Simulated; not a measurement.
# Lu7Te2Pd2, a composed functional: a self-consistent calculation at fixed positions

Program: an electronic-structure code (development build), plane waves with its own PAW datasets. The cell is a slab in vacuum. It was generated, and needn't be a real material.

## Input

Lengths are in Å, energies in eV and positions fractional. Keys for the starting density, mixing and convergence are left out.

```yaml
crystal:
  lattice:
    - [9.231861, 0.0, 0.0]
    - [3.504703, 8.753162, 0.0]
    - [0.0, 0.0, 20.29072843]
  atoms:
    - { symbol: Lu, position: [0.030732, 0.978878, 0.43436872] }
    - { symbol: Te, position: [0.916272, 0.123473, 0.58108946] }
    - { symbol: Lu, position: [0.445681, 0.843823, 0.48416031] }
    - { symbol: Lu, position: [0.167465, 0.545137, 0.48220472] }
    - { symbol: Pd, position: [0.835848, 0.689606, 0.41891054] }
    - { symbol: Pd, position: [0.316232, 0.163038, 0.42107444] }
    - { symbol: Lu, position: [0.200733, 0.182664, 0.55424575] }
    - { symbol: Lu, position: [0.831989, 0.806966, 0.54732207] }
    - { symbol: Lu, position: [0.553604, 0.199161, 0.51204479] }
    - { symbol: Lu, position: [0.822, 0.470659, 0.51096203] }
    - { symbol: Te, position: [0.496687, 0.533501, 0.56112018] }
kpoints:
  mp_grid: { grid: [2, 2, 1], shift: [0.5, 0.5, 0.0] }
magnetization:
  spin_polarized: false
scf:
  occupations: { method: fermi_dirac }
  lower_state_search: "off"
hamiltonian:
  pseudopotentials: { kind: paw }
  xc: { exchange: rpbe, correlation: lyp }
efield:
  axis: 3
  dipole_correction: true
  amplitude: 0.107
basis:
  ecutwfc: 420
```

## Result

- Free energy: -131060.5086 eV per cell, -11914.5917 eV per atom (its zero depends on the PAW datasets)
- Energy extrapolated to zero smearing: -131060.3243 eV per cell
- Valence electrons: 243
- k-points at the start of the run: 2
- Spin: not polarised

Electrons near each atom are the smooth valence density's integral over a sphere (radii in Å: Lu 1.40, Te 1.40, Pd 1.40). The spheres may overlap, only waves up to 11 Å⁻¹ are summed, and the values aren't ionic charges.

| Atom | Electrons |
|---|---|
| Lu 1 | 22.61 |
| Te 2 | 14.16 |
| Lu 3 | 22.64 |
| Lu 4 | 22.64 |
| Pd 5 | 17.13 |
| Pd 6 | 17.10 |
| Lu 7 | 22.77 |
| Lu 8 | 22.76 |
| Lu 9 | 22.67 |
| Lu 10 | 22.74 |
| Te 11 | 14.16 |

Long-wave Fourier components of the smooth valence density, as its integral over the cell times exp(-iG·r), in electrons:

| h k l | d, Å | Re | Im |
|---|---|---|---|
| 0 0 1 | 20.291 | -228 | 0.32 |
| 0 0 2 | 10.145 | 186 | -1.95 |
| 0 1 0 | 8.753 | 14.5 | -2.86 |
| 1 0 0 | 8.570 | 19.2 | 0.37 |
| 0 1 1 | 8.037 | 0.07 | -2.89 |
| 0 1 -1 | 8.037 | -22.3 | 6.89 |
| 1 0 1 | 7.895 | -24.5 | -4.05 |
| 1 0 -1 | 7.895 | -6.38 | 3.50 |
| 1 1 0 | 7.725 | -30.9 | -4.14 |
| 1 1 1 | 7.220 | 32.2 | 13.2 |
| 1 1 -1 | 7.220 | 27.1 | -6.57 |
| 0 0 3 | 6.764 | -130 | 5.60 |
| 0 1 2 | 6.627 | -17.8 | 9.03 |
| 0 1 -2 | 6.627 | 22.0 | -8.66 |

This state isn't known to be the ground state.
